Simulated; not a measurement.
# Cu2As2Zn2, r2SCAN: a self-consistent calculation at fixed positions

Program: an electronic-structure code (development build), plane waves with its own PAW datasets. The cell is a known structure type with other elements put in, then strained and with its atoms displaced. It was generated, and needn't be a real material.

## Input

Lengths are in Å, energies in eV and positions fractional. Keys for the starting density, mixing and convergence are left out.

```yaml
crystal:
  lattice:
    - [3.853685, 0.01311, -0.077927]
    - [0.01311, 3.795391, 0.082808]
    - [-0.122724, 0.13041, 6.138533]
  atoms:
    - { symbol: Cu, position: [0.980408, 0.010836, 0.004194] }
    - { symbol: Cu, position: [0.500309, 0.534841, 0.963527] }
    - { symbol: As, position: [0.548786, 0.023522, 0.664956] }
    - { symbol: As, position: [0.017802, 0.488445, 0.333691] }
    - { symbol: Zn, position: [0.455698, 0.028386, 0.268401] }
    - { symbol: Zn, position: [0.012801, 0.507784, 0.73989] }
kpoints:
  mp_grid: { grid: [5, 5, 3], shift: [0.0, 0.0, 0.0] }
magnetization:
  spin_polarized: false
scf:
  occupations: { method: fermi_dirac }
  lower_state_search: "off"
hamiltonian:
  pseudopotentials: { kind: paw }
  xc: r2scan
basis:
  ecutwfc: 500
```

## Result

- Free energy: -29642.1309 eV per cell, -4940.3551 eV per atom (its zero depends on the PAW datasets)
- Energy extrapolated to zero smearing: -29642.1008 eV per cell
- Valence electrons: 92
- k-points at the start of the run: 38
- Spin: not polarised

Electrons near each atom are the smooth valence density's integral over a sphere (radii in Å: Cu 1.40, As 1.40, Zn 1.40). The spheres may overlap, only waves up to 11 Å⁻¹ are summed, and the values aren't ionic charges.

| Atom | Electrons |
|---|---|
| Cu 1 | 18.69 |
| Cu 2 | 18.71 |
| As 3 | 14.15 |
| As 4 | 14.07 |
| Zn 5 | 11.49 |
| Zn 6 | 11.60 |

Long-wave Fourier components of the smooth valence density, as the integral over the cell of the density times exp(-iG·r), in electrons:

| h k l | d, Å | Re | Im |
|---|---|---|---|
| 0 0 1 | 6.130 | 19.4 | 3.54 |
| 1 0 0 | 3.851 | 0.70 | 0.80 |
| 0 1 0 | 3.793 | 0.09 | -1.36 |
| 1 0 -1 | 3.322 | 6.06 | 5.68 |
| 0 1 1 | 3.290 | -1.86 | 0.53 |
| 1 0 1 | 3.203 | -4.81 | -3.24 |
| 0 1 -1 | 3.165 | 2.28 | 6.48 |
| 0 0 2 | 3.065 | 1.13 | 6.57 |
| 1 1 0 | 2.713 | -6.15 | 2.41 |
| 1 -1 0 | 2.691 | -6.25 | 5.53 |
| 1 -1 -1 | 2.520 | 39.8 | 2.39 |
| 1 1 1 | 2.483 | 31.4 | -0.81 |
| 1 1 -1 | 2.479 | 39.4 | -7.55 |
| 1 0 -2 | 2.447 | -3.05 | -2.18 |

This state isn't known to be the ground state.
